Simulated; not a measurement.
# TiSe2, a composed functional: a self-consistent calculation at fixed positions

Program: an electronic-structure code (development build), plane waves with its own PAW datasets. The cell is a known structure type with other elements put in, then strained and with its atoms displaced. It was generated, and needn't be a real material.

## Input

Lengths are in Å, energies in eV and positions fractional. Keys for the starting density, mixing and convergence are left out.

```yaml
crystal:
  lattice:
    - [3.66237, 0.003488, 0.018519]
    - [-1.828165, 3.146674, -0.018753]
    - [0.031024, -0.018365, 6.079732]
  atoms:
    - { symbol: Ti, position: [0.966326, 0.98612, 0.987492], spin: 1.0 }
    - { symbol: Se, position: [0.31738, 0.638316, 0.251248], spin: 0.0 }
    - { symbol: Se, position: [0.680506, 0.348648, 0.752614], spin: 0.0 }
kpoints:
  mp_grid: { grid: [3, 3, 2], shift: [0, 0, 0] }
magnetization:
  spin_polarized: true
scf:
  occupations: { method: cold, width: 0.0129 }
hamiltonian:
  pseudopotentials: { kind: paw }
  xc: { preset: r2scan0, exx: 0.331 }
basis:
  ecutwfc: 500
```

## Result

The hybrid ran on the mesh above. Its free energy and density were then corrected to a 6×6×3 mesh, by adding the change that an r2SCAN run showed between the two meshes.

- Free energy: -13460.7927 eV per cell, -4486.9309 eV per atom (its zero depends on the PAW datasets)
- Valence electrons: 44
- k-points at the start of the run: 10
- Spin: collinear, with every site's spin moment under 0.01 μB

Electrons near each atom are the smooth valence density's integral over a sphere (radii in Å: Ti 1.40, Se 1.40). The spheres may overlap, only waves up to 11 Å⁻¹ are summed, and the values aren't ionic charges.

| Atom | Electrons |
|---|---|
| Ti 1 | 10.72 |
| Se 2 | 15.05 |
| Se 3 | 15.16 |

Long-wave Fourier components of the smooth valence density, as its integral over the cell times exp(-iG·r), in electrons:

| h k l | d, Å | Re | Im |
|---|---|---|---|
| 0 0 1 | 6.079 | 10.3 | 0.77 |
| 1 0 0 | 3.168 | -2.17 | 1.51 |
| 1 -1 0 | 3.163 | -3.07 | 1.27 |
| 0 1 0 | 3.148 | -6.46 | 0.07 |
| 0 0 2 | 3.040 | -14.9 | 1.65 |
| 1 -1 1 | 2.820 | 25.1 | 0.48 |
| 1 0 1 | 2.816 | -12.6 | 2.05 |
| 1 0 -1 | 2.803 | 25.5 | 1.26 |
| 0 1 -1 | 2.803 | -9.83 | -0.80 |
| 1 -1 -1 | 2.792 | -11.8 | 0.74 |
| 0 1 1 | 2.789 | 22.8 | 1.55 |
| 1 -1 2 | 2.205 | 13.2 | 1.01 |
| 1 0 2 | 2.200 | 11.8 | 1.79 |
| 0 1 -2 | 2.193 | 15.5 | 0.32 |

This state isn't known to be the ground state.
